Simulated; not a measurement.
# Zn18O18, LDA +U: a self-consistent calculation at fixed positions

Program: an electronic-structure code (development build), plane waves with its own PAW datasets. The cell is a crystal's, with a point defect. It was generated, and needn't be a real material.

## Input

Lengths are in Å, energies in eV and positions fractional. Keys for the starting density, mixing and convergence are left out.

```yaml
crystal:
  lattice:
    - [9.73573632, 0.0, 0.0]
    - [-4.86786816, 8.43139497, 0.0]
    - [0.0, 0.0, 5.24107138]
  atoms:
    - { symbol: Zn, position: [0.111111111, 0.888888889, 0.0] }
    - { symbol: Zn, position: [0.111111111, 0.222222222, 0.0] }
    - { symbol: Zn, position: [0.119532149, 0.559766075, 0.004585255] }
    - { symbol: Zn, position: [0.444444444, 0.888888889, 0.0] }
    - { symbol: Zn, position: [0.444444444, 0.222222222, 0.0] }
    - { symbol: Zn, position: [0.444444444, 0.555555556, 0.0] }
    - { symbol: Zn, position: [0.777777778, 0.888888889, 0.0] }
    - { symbol: Zn, position: [0.773567259, 0.213801184, 0.004585255] }
    - { symbol: Zn, position: [0.773567259, 0.559766075, 0.004585255] }
    - { symbol: Zn, position: [0.222222222, 0.777777778, 0.5] }
    - { symbol: Zn, position: [0.222222222, 0.111111111, 0.5] }
    - { symbol: Zn, position: [0.222222222, 0.444444444, 0.5] }
    - { symbol: Zn, position: [0.555555556, 0.777777778, 0.5] }
    - { symbol: Zn, position: [0.555555556, 0.111111111, 0.5] }
    - { symbol: Zn, position: [0.555555556, 0.444444444, 0.5] }
    - { symbol: Zn, position: [0.888888889, 0.777777778, 0.5] }
    - { symbol: Zn, position: [0.888888889, 0.111111111, 0.5] }
    - { symbol: Zn, position: [0.888888889, 0.444444444, 0.485697995] }
    - { symbol: O, position: [0.111111111, 0.888888889, 0.379] }
    - { symbol: O, position: [0.111111111, 0.222222222, 0.379] }
    - { symbol: O, position: [0.111111111, 0.555555556, 0.379] }
    - { symbol: O, position: [0.444444444, 0.888888889, 0.379] }
    - { symbol: O, position: [0.444444444, 0.222222222, 0.379] }
    - { symbol: O, position: [0.444444444, 0.555555556, 0.379] }
    - { symbol: O, position: [0.777777778, 0.888888889, 0.379] }
    - { symbol: O, position: [0.777777778, 0.222222222, 0.379] }
    - { symbol: O, position: [0.777777778, 0.555555556, 0.379] }
    - { symbol: O, position: [0.222222222, 0.777777778, 0.879] }
    - { symbol: O, position: [0.222222222, 0.111111111, 0.879] }
    - { symbol: O, position: [0.222222222, 0.444444444, 0.879] }
    - { symbol: O, position: [0.555555556, 0.777777778, 0.879] }
    - { symbol: O, position: [0.555555556, 0.111111111, 0.879] }
    - { symbol: O, position: [0.555555556, 0.444444444, 0.879] }
    - { symbol: O, position: [0.888888889, 0.777777778, 0.879] }
    - { symbol: O, position: [0.888888889, 0.111111111, 0.879] }
    - { symbol: O, position: [0.888888889, 0.444444444, 0.879], spin: 1.0 }
kpoints:
  mp_grid: { grid: [2, 2, 4], shift: [0.0, 0.0, 0.5] }
magnetization:
  spin_polarized: true
scf:
  occupations: { method: fermi_dirac }
hamiltonian:
  pseudopotentials: { kind: paw }
  xc: lda
  hubbard:
    projectors: all-electron-ortho-atomic
    sites: [{ species: O, l: p, u_eff: 6.35 }]
basis:
  ecutwfc: 420
total_charge: 1
```

## Result

- Free energy: -68409.9956 eV per cell, -1900.2777 eV per atom (its zero depends on the PAW datasets)
- Energy extrapolated to zero smearing: -68409.8804 eV per cell
- Valence electrons: 323
- k-points at the start of the run: 4
- Spin: collinear, with every site's spin moment under 0.01 μB

Electrons near each atom are the smooth valence density's integral over a sphere (radii in Å: Zn 1.40, O 0.95). The spheres may overlap, only waves up to 11 Å⁻¹ are summed, and the values aren't ionic charges.

| Atom | Electrons |
|---|---|
| Zn 1 | 11.74 |
| Zn 2 | 11.74 |
| Zn 3 | 11.75 |
| Zn 4 | 11.75 |
| Zn 5 | 11.74 |
| Zn 6 | 11.75 |
| Zn 7 | 11.75 |
| Zn 8 | 11.75 |
| Zn 9 | 11.75 |
| Zn 10 | 11.74 |
| Zn 11 | 11.75 |
| Zn 12 | 11.74 |
| Zn 13 | 11.74 |
| Zn 14 | 11.74 |
| Zn 15 | 11.74 |
| Zn 16 | 11.74 |
| Zn 17 | 11.74 |
| Zn 18 | 11.74 |
| O 19 | 5.75 |
| O 20 | 5.75 |
| O 21 | 5.76 |
| O 22 | 5.75 |
| O 23 | 5.75 |
| O 24 | 5.75 |
| O 25 | 5.75 |
| O 26 | 5.76 |
| O 27 | 5.76 |
| O 28 | 5.75 |
| O 29 | 5.75 |
| O 30 | 5.75 |
| O 31 | 5.75 |
| O 32 | 5.75 |
| O 33 | 5.75 |
| O 34 | 5.75 |
| O 35 | 5.75 |
| O 36 | 5.69 |

Long-wave Fourier components of the smooth valence density, as its integral over the cell times exp(-iG·r), in electrons:

| h k l | d, Å | Re | Im |
|---|---|---|---|
| 1 0 0 | 8.431 | -0.96 | -0.34 |
| 1 -1 0 | 8.431 | 0.77 | 0.66 |
| 0 1 0 | 8.431 | 0.77 | 0.66 |
| 0 0 1 | 5.241 | 0.05 | -1.79 |
| 2 -1 0 | 4.868 | 0.66 | 1.14 |
| 1 1 0 | 4.868 | 0.66 | 1.14 |
| 1 -2 0 | 4.868 | -1.32 | 0.00 |
| 0 1 1 | 4.451 | 0.28 | 1.84 |
| 0 1 -1 | 4.451 | 1.01 | -0.70 |
| 1 0 1 | 4.451 | 0.10 | -1.22 |
| 1 0 -1 | 4.451 | -1.73 | 0.68 |
| 1 -1 1 | 4.451 | 0.28 | 1.84 |
| 1 -1 -1 | 4.451 | 1.01 | -0.70 |
| 2 0 0 | 4.216 | -1.32 | -1.07 |

This state isn't known to be the ground state.
